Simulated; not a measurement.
# TlLa, r2SCAN: a self-consistent calculation at fixed positions

Program: an electronic-structure code (development build), plane waves with its own PAW datasets. The cell is a known structure type with other elements put in, at an estimated volume. It was generated, and needn't be a real material.

## Input

Lengths are in Å, energies in eV and positions fractional. Keys for the starting density, mixing and convergence are left out.

```yaml
crystal:
  lattice:
    - [3.827551, 0.0, 0.0]
    - [0.0, 3.827551, 0.0]
    - [0.0, 0.0, 3.827551]
  atoms:
    - { symbol: Tl, position: [0.5, 0.5, 0.5] }
    - { symbol: La, position: [0.0, 0.0, 0.0] }
kpoints:
  mp_grid: { grid: [5, 5, 5], shift: [0.0, 0.0, 0.0] }
magnetization:
  spin_polarized: false
scf:
  occupations: { method: fermi_dirac, width: 0.0243 }
  lower_state_search: "off"
hamiltonian:
  pseudopotentials: { kind: paw }
  xc: r2scan
basis:
  ecutwfc: 500
```

## Result

- Free energy: -17724.1839 eV per cell, -8862.0919 eV per atom (its zero depends on the PAW datasets)
- Energy extrapolated to zero smearing: -17724.1801 eV per cell
- Valence electrons: 24
- k-points at the start of the run: 10
- Spin: not polarised

Electrons near each atom are the smooth valence density's integral over a sphere (radii in Å: Tl 1.40, La 1.40). The spheres may overlap, only waves up to 11 Å⁻¹ are summed, and the values aren't ionic charges.

| Atom | Electrons |
|---|---|
| Tl 1 | 11.47 |
| La 2 | 8.26 |

Long-wave Fourier components of the smooth valence density, as its integral over the cell times exp(-iG·r), in electrons:

| h k l | d, Å | Re | Im |
|---|---|---|---|
| 0 0 1 | 3.828 | -3.07 | 0.00 |
| 0 1 0 | 3.828 | -3.07 | 0.00 |
| 1 0 0 | 3.828 | -3.07 | 0.00 |
| 0 1 1 | 2.707 | 9.34 | 0.00 |
| 0 1 -1 | 2.707 | 9.34 | 0.00 |
| 1 0 1 | 2.707 | 9.34 | 0.00 |
| 1 0 -1 | 2.707 | 9.34 | 0.00 |
| 1 1 0 | 2.707 | 9.34 | 0.00 |
| 1 -1 0 | 2.707 | 9.34 | 0.00 |
| 1 1 1 | 2.210 | -2.42 | 0.00 |
| 1 1 -1 | 2.210 | -2.42 | 0.00 |
| 1 -1 1 | 2.210 | -2.42 | 0.00 |
| 1 -1 -1 | 2.210 | -2.42 | 0.00 |
| 0 0 2 | 1.914 | 4.67 | 0.00 |

This state isn't known to be the ground state.
